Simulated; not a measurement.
# Ir6B8Hf2, r2SCAN: a self-consistent calculation at fixed positions

Program: an electronic-structure code (development build), plane waves with its own PAW datasets. The cell is a crystal's, with a point defect. It was generated, and needn't be a real material.

## Input

Lengths are in Å, energies in eV and positions fractional. Keys for the starting density, mixing and convergence are left out.

```yaml
crystal:
  lattice:
    - [7.808312, -0.147098, 0.14397]
    - [-4.031547, 6.70176, 0.090418]
    - [0.066511, 0.086633, 3.552595]
  atoms:
    - { symbol: Ir, position: [0.077635, 0.331289, 0.241776] }
    - { symbol: Ir, position: [0.744027, 0.063844, 0.754972] }
    - { symbol: Ir, position: [0.6692, 0.742634, 0.248068] }
    - { symbol: Ir, position: [0.928006, 0.671644, 0.74458] }
    - { symbol: B, position: [0.26302, 0.936176, 0.257611] }
    - { symbol: Ir, position: [0.328263, 0.25185, 0.746215] }
    - { symbol: Hf, position: [0.336419, 0.665714, 0.753204] }
    - { symbol: Hf, position: [0.662944, 0.321617, 0.249529] }
    - { symbol: B, position: [0.998657, 0.002371, 0.994328] }
    - { symbol: B, position: [0.99476, 0.999106, 0.505166] }
    - { symbol: B, position: [0.392544, 0.435898, 0.266357] }
    - { symbol: Ir, position: [0.956279, 0.388895, 0.752249] }
    - { symbol: B, position: [0.555198, 0.95021, 0.246217] }
    - { symbol: B, position: [0.603144, 0.567682, 0.739381] }
    - { symbol: B, position: [0.041598, 0.604938, 0.250393] }
    - { symbol: B, position: [0.433262, 0.042153, 0.743442] }
kpoints:
  mp_grid: { grid: [3, 3, 5], shift: [0.0, 0.0, 0.0] }
magnetization:
  spin_polarized: false
scf:
  occupations: { method: fermi_dirac }
  lower_state_search: "off"
hamiltonian:
  pseudopotentials: { kind: paw }
  xc: r2scan
basis:
  ecutwfc: 500
```

## Result

- Free energy: -104405.6414 eV per cell, -6525.3526 eV per atom (its zero depends on the PAW datasets)
- Energy extrapolated to zero smearing: -104405.5183 eV per cell
- Valence electrons: 178
- k-points at the start of the run: 23
- Spin: not polarised

Electrons near each atom are the smooth valence density's integral over a sphere (radii in Å: Ir 1.40, B 1.15, Hf 1.40). The spheres may overlap, only waves up to 11 Å⁻¹ are summed, and the values aren't ionic charges.

| Atom | Electrons |
|---|---|
| Ir 1 | 17.08 |
| Ir 2 | 16.73 |
| Ir 3 | 16.41 |
| Ir 4 | 16.43 |
| B 5 | 2.37 |
| Ir 6 | 16.34 |
| Hf 7 | 24.12 |
| Hf 8 | 24.11 |
| B 9 | 2.97 |
| B 10 | 2.95 |
| B 11 | 3.15 |
| Ir 12 | 17.89 |
| B 13 | 2.99 |
| B 14 | 3.12 |
| B 15 | 3.12 |
| B 16 | 2.81 |

Long-wave Fourier components of the smooth valence density, as the integral over the cell of the density times exp(-iG·r), in electrons:

| h k l | d, Å | Re | Im |
|---|---|---|---|
| 1 -1 0 | 6.839 | -15.8 | 17.6 |
| 0 1 0 | 6.619 | -29.6 | -13.6 |
| 1 0 0 | 6.607 | 0.53 | 15.2 |
| 1 -2 0 | 3.907 | 23.0 | -5.78 |
| 2 -1 0 | 3.900 | 7.22 | -4.68 |
| 1 1 0 | 3.777 | -2.36 | 2.60 |
| 0 0 1 | 3.547 | 0.63 | 19.8 |
| 2 -2 0 | 3.419 | -19.8 | -12.7 |
| 0 2 0 | 3.309 | -35.2 | 0.31 |
| 2 0 0 | 3.304 | -11.6 | 3.95 |
| 1 0 1 | 3.203 | 24.3 | 9.09 |
| 0 1 1 | 3.194 | -17.1 | 0.52 |
| 1 -1 1 | 3.159 | -14.3 | -9.12 |
| 1 -1 -1 | 3.139 | 12.6 | 12.7 |

This state isn't known to be the ground state.
